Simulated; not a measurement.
# Na2O2Sb, PBE: a self-consistent calculation at fixed positions

Program: an electronic-structure code (development build), plane waves with its own PAW datasets. The cell is a known structure type with other elements put in, then strained and with its atoms displaced. It was generated, and needn't be a real material.

## Input

Lengths are in Å, energies in eV and positions fractional. Keys for the starting density, mixing and convergence are left out.

```yaml
crystal:
  lattice:
    - [-0.090113, 3.634061, 0.044588]
    - [3.482227, -0.090113, -0.007612]
    - [1.710889, 1.685097, -6.623542]
  atoms:
    - { symbol: Na, position: [0.333907, 0.318475, 0.350443] }
    - { symbol: Na, position: [0.669109, 0.668654, 0.656354] }
    - { symbol: O, position: [0.137774, 0.154405, 0.698976] }
    - { symbol: O, position: [0.854828, 0.866821, 0.302125] }
    - { symbol: Sb, position: [0.004998, 0.001327, 0.998107] }
kpoints:
  mp_grid: { grid: [5, 5, 3], shift: [0.0, 0.5, 0.0] }
magnetization:
  spin_polarized: false
scf:
  occupations: { method: fermi_dirac, width: 0.0217 }
  lower_state_search: "off"
hamiltonian:
  pseudopotentials: { kind: paw }
  xc: pbe
basis:
  ecutwfc: 420
```

## Result

- Free energy: -10592.8120 eV per cell, -2118.5624 eV per atom (its zero depends on the PAW datasets)
- Energy extrapolated to zero smearing: -10592.8110 eV per cell
- Valence electrons: 45
- k-points at the start of the run: 38
- Spin: not polarised

Electrons near each atom are the smooth valence density's integral over a sphere (radii in Å: Na 1.40, O 0.95, Sb 1.40). The spheres may overlap, only waves up to 11 Å⁻¹ are summed, and the values aren't ionic charges.

| Atom | Electrons |
|---|---|
| Na 1 | 8.34 |
| Na 2 | 8.34 |
| O 3 | 5.63 |
| O 4 | 5.61 |
| Sb 5 | 13.20 |

Long-wave Fourier components of the smooth valence density, as its integral over the cell times exp(-iG·r), in electrons:

| h k l | d, Å | Re | Im |
|---|---|---|---|
| 0 0 1 | 6.640 | -0.06 | 0.36 |
| 1 0 0 | 3.524 | 9.13 | -0.10 |
| 1 0 1 | 3.479 | 9.02 | 0.10 |
| 0 1 1 | 3.368 | 8.31 | -0.46 |
| 0 1 0 | 3.362 | 9.24 | -0.73 |
| 0 0 2 | 3.320 | -2.93 | 0.49 |
| 1 0 -1 | 2.842 | 13.2 | -0.44 |
| 1 0 2 | 2.773 | 12.6 | -0.87 |
| 0 1 2 | 2.740 | 12.7 | 0.71 |
| 0 1 -1 | 2.731 | 12.8 | 1.14 |
| 1 -1 0 | 2.578 | 28.1 | -0.09 |
| 1 1 1 | 2.450 | 27.0 | -0.44 |
| 1 -1 -1 | 2.420 | -1.54 | -0.30 |
| 1 -1 1 | 2.386 | -2.66 | 0.23 |

This state isn't known to be the ground state.
